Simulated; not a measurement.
# Sb4I4S4, r2SCAN: a self-consistent calculation at fixed positions

Program: an electronic-structure code (development build), plane waves with its own PAW datasets. The cell is a known structure type with other elements put in, then strained and with its atoms displaced. It was generated, and needn't be a real material.

## Input

Lengths are in Å, energies in eV and positions fractional. Keys for the starting density, mixing and convergence are left out.

```yaml
crystal:
  lattice:
    - [8.240903, -0.064055, 0.006169]
    - [-0.07685, 10.031084, 0.037874]
    - [0.003019, 0.015448, 4.070453]
  atoms:
    - { symbol: Sb, position: [0.122277, 0.130996, 0.257066] }
    - { symbol: Sb, position: [0.877559, 0.880476, 0.766961] }
    - { symbol: Sb, position: [0.62772, 0.376074, 0.255481] }
    - { symbol: Sb, position: [0.36607, 0.621879, 0.740158] }
    - { symbol: I, position: [0.488274, 0.821896, 0.270198] }
    - { symbol: I, position: [0.515675, 0.184372, 0.744469] }
    - { symbol: I, position: [0.983778, 0.675994, 0.245701] }
    - { symbol: I, position: [0.019431, 0.318951, 0.767485] }
    - { symbol: S, position: [0.819765, 0.042111, 0.24875] }
    - { symbol: S, position: [0.177516, 0.969731, 0.749086] }
    - { symbol: S, position: [0.332616, 0.46606, 0.241171] }
    - { symbol: S, position: [0.668575, 0.532735, 0.753214] }
kpoints:
  mp_grid: { grid: [3, 2, 5], shift: [0.5, 0.0, 0.0] }
magnetization:
  spin_polarized: false
scf:
  occupations: { method: cold, width: 0.1439 }
  lower_state_search: "off"
hamiltonian:
  pseudopotentials: { kind: paw }
  xc: r2scan
basis:
  ecutwfc: 500
```

## Result

- Free energy: -59734.7499 eV per cell, -4977.8958 eV per atom (its zero depends on the PAW datasets)
- Energy extrapolated to zero smearing: -59734.7499 eV per cell
- Valence electrons: 152
- k-points at the start of the run: 16
- Spin: not polarised

Electrons near each atom are the smooth valence density's integral over a sphere (radii in Å: Sb 1.40, I 1.40, S 1.32). The spheres may overlap, only waves up to 11 Å⁻¹ are summed, and the values aren't ionic charges.

| Atom | Electrons |
|---|---|
| Sb 1 | 12.93 |
| Sb 2 | 12.89 |
| Sb 3 | 12.95 |
| Sb 4 | 12.91 |
| I 5 | 15.11 |
| I 6 | 15.13 |
| I 7 | 15.11 |
| I 8 | 15.14 |
| S 9 | 5.28 |
| S 10 | 5.29 |
| S 11 | 5.34 |
| S 12 | 5.32 |

Long-wave Fourier components of the smooth valence density, as the integral over the cell of the density times exp(-iG·r), in electrons:

| h k l | d, Å | Re | Im |
|---|---|---|---|
| 0 1 0 | 10.030 | -0.85 | -1.75 |
| 1 0 0 | 8.240 | 0.29 | -0.21 |
| 1 -1 0 | 6.416 | 9.35 | 1.09 |
| 1 1 0 | 6.319 | 9.36 | 0.68 |
| 0 2 0 | 5.015 | -18.5 | -0.36 |
| 1 -2 0 | 4.314 | 21.3 | 2.49 |
| 1 2 0 | 4.255 | -21.7 | -1.12 |
| 2 0 0 | 4.120 | 39.6 | -1.26 |
| 0 0 1 | 4.070 | -0.38 | -0.04 |
| 2 -1 0 | 3.832 | 35.7 | 0.85 |
| 2 1 0 | 3.791 | -34.5 | -0.24 |
| 0 1 1 | 3.782 | 10.6 | -0.61 |
| 0 1 -1 | 3.762 | -11.8 | -1.48 |
| 1 0 1 | 3.652 | 6.04 | 1.32 |

This state isn't known to be the ground state.
